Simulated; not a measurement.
# Ba4Ge2Ga2N2, LDA: a self-consistent calculation at fixed positions

Program: an electronic-structure code (development build), plane waves with its own PAW datasets. The cell is strained, with displaced atoms. It was generated, and needn't be a real material.

## Input

Lengths are in Å, energies in eV and positions fractional. Keys for the starting density, mixing and convergence are left out.

```yaml
crystal:
  lattice:
    - [7.308016, 0.169934, 0.216045]
    - [0.098692, 4.065003, 0.009299]
    - [-2.774204, -0.05115, 8.894982]
  atoms:
    - { symbol: Ba, position: [0.783315, 0.254205, 0.051104] }
    - { symbol: Ba, position: [0.200021, 0.681652, 0.969719] }
    - { symbol: Ba, position: [0.81158, 0.289464, 0.624199] }
    - { symbol: Ba, position: [0.178797, 0.763595, 0.364208] }
    - { symbol: Ge, position: [0.33364, 0.236797, 0.669385] }
    - { symbol: Ge, position: [0.658636, 0.746608, 0.283505] }
    - { symbol: Ga, position: [0.423767, 0.228234, 0.246785] }
    - { symbol: Ga, position: [0.546491, 0.778895, 0.755953] }
    - { symbol: "N", position: [0.184348, 0.256132, 0.153948] }
    - { symbol: "N", position: [0.818231, 0.785555, 0.825918] }
kpoints:
  mp_grid: { grid: [3, 5, 2], shift: [0.5, 0.0, 0.0] }
magnetization:
  spin_polarized: false
scf:
  occupations: { method: methfessel_paxton, width: 0.021 }
  lower_state_search: "off"
hamiltonian:
  pseudopotentials: { kind: paw }
  xc: lda
basis:
  ecutwfc: 420
```

## Result

- Free energy: -39716.9745 eV per cell, -3971.6975 eV per atom (its zero depends on the PAW datasets)
- Energy extrapolated to zero smearing: -39716.9744 eV per cell
- Valence electrons: 104
- k-points at the start of the run: 16
- Spin: not polarised

Electrons near each atom are the smooth valence density's integral over a sphere (radii in Å: Ba 1.40, Ge 1.40, Ga 1.40, N 1.02). The spheres may overlap, only waves up to 11 Å⁻¹ are summed, and the values aren't ionic charges.

| Atom | Electrons |
|---|---|
| Ba 1 | 7.40 |
| Ba 2 | 7.46 |
| Ba 3 | 7.39 |
| Ba 4 | 7.43 |
| Ge 5 | 12.87 |
| Ge 6 | 12.88 |
| Ga 7 | 12.72 |
| Ga 8 | 12.33 |
| N 9 | 4.89 |
| N 10 | 4.68 |

Long-wave Fourier components of the smooth valence density, as its integral over the cell times exp(-iG·r), in electrons:

| h k l | d, Å | Re | Im |
|---|---|---|---|
| 0 0 1 | 8.973 | 1.32 | -2.58 |
| 1 0 0 | 7.035 | -21.4 | -1.99 |
| 1 0 -1 | 6.442 | 8.04 | 2.06 |
| 1 0 1 | 4.929 | 3.70 | 2.18 |
| 0 0 2 | 4.487 | -33.1 | -6.69 |
| 1 0 -2 | 4.351 | 33.2 | -4.48 |
| 0 1 0 | 4.062 | 1.56 | -0.42 |
| 0 1 1 | 3.704 | -3.52 | 3.56 |
| 0 1 -1 | 3.697 | 0.58 | 1.69 |
| 2 0 -1 | 3.623 | 11.0 | -6.22 |
| 1 1 0 | 3.590 | -19.9 | -0.28 |
| 2 0 0 | 3.518 | -14.6 | 1.06 |
| 1 1 -1 | 3.501 | -1.00 | 1.58 |
| 1 -1 0 | 3.449 | 12.6 | 0.63 |

This state isn't known to be the ground state.
